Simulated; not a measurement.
# HgAg2Pb4, r2SCAN: a self-consistent calculation at fixed positions

Program: an electronic-structure code (development build), plane waves with its own PAW datasets. The cell is a known structure type with other elements put in, at an estimated volume, with no exact symmetry. It was generated, and needn't be a real material.

## Input

Lengths are in Å, energies in eV and positions fractional. Keys for the starting density, mixing and convergence are left out.

```yaml
crystal:
  lattice:
    - [5.88014988, -0.01609483, -0.05247314]
    - [-0.01609483, 5.7999305, 0.07604367]
    - [-0.05247314, 0.07604367, 5.88229148]
  atoms:
    - { symbol: Hg, position: [0.981006, 0.978101, 0.979238] }
    - { symbol: Ag, position: [0.947254, 0.489065, 0.524705] }
    - { symbol: Ag, position: [0.48463, 0.983733, 0.511457] }
    - { symbol: Pb, position: [0.248909, 0.293381, 0.234353] }
    - { symbol: Pb, position: [0.248435, 0.743228, 0.760521] }
    - { symbol: Pb, position: [0.751713, 0.759011, 0.217693] }
    - { symbol: Pb, position: [0.730887, 0.258096, 0.754322] }
kpoints:
  mp_grid: { grid: [3, 3, 3], shift: [0.0, 0.5, 0.5] }
magnetization:
  spin_polarized: false
scf:
  occupations: { method: fermi_dirac }
  lower_state_search: "off"
hamiltonian:
  pseudopotentials: { kind: paw }
  xc: r2scan
basis:
  ecutwfc: 500
```

## Result

- Free energy: -76711.4917 eV per cell, -10958.7845 eV per atom (its zero depends on the PAW datasets)
- Energy extrapolated to zero smearing: -76711.4314 eV per cell
- Valence electrons: 114
- k-points at the start of the run: 14
- Spin: not polarised

Electrons near each atom are the smooth valence density's integral over a sphere (radii in Å: Hg 1.40, Ag 1.40, Pb 1.40). The spheres may overlap, only waves up to 11 Å⁻¹ are summed, and the values aren't ionic charges.

| Atom | Electrons |
|---|---|
| Hg 1 | 19.17 |
| Ag 2 | 18.49 |
| Ag 3 | 18.35 |
| Pb 4 | 12.01 |
| Pb 5 | 12.26 |
| Pb 6 | 12.31 |
| Pb 7 | 12.38 |

Long-wave Fourier components of the smooth valence density, as its integral over the cell times exp(-iG·r), in electrons:

| h k l | d, Å | Re | Im |
|---|---|---|---|
| 0 0 1 | 5.880 | -11.7 | 6.39 |
| 1 0 0 | 5.879 | 15.4 | 5.85 |
| 0 1 0 | 5.798 | 13.6 | 3.35 |
| 1 0 -1 | 4.195 | 17.2 | -2.85 |
| 0 1 1 | 4.183 | 14.9 | 4.92 |
| 1 -1 0 | 4.139 | -14.7 | -2.32 |
| 1 0 1 | 4.121 | 15.0 | 0.90 |
| 1 1 0 | 4.118 | -13.6 | -0.59 |
| 0 1 -1 | 4.076 | 14.7 | 1.11 |
| 1 -1 -1 | 3.435 | 37.8 | 37.9 |
| 1 1 1 | 3.382 | 39.5 | 43.4 |
| 1 1 -1 | 3.364 | 34.8 | -19.7 |
| 1 -1 1 | 3.336 | 45.8 | -30.1 |
| 0 0 2 | 2.940 | 7.50 | -5.40 |

This state isn't known to be the ground state.
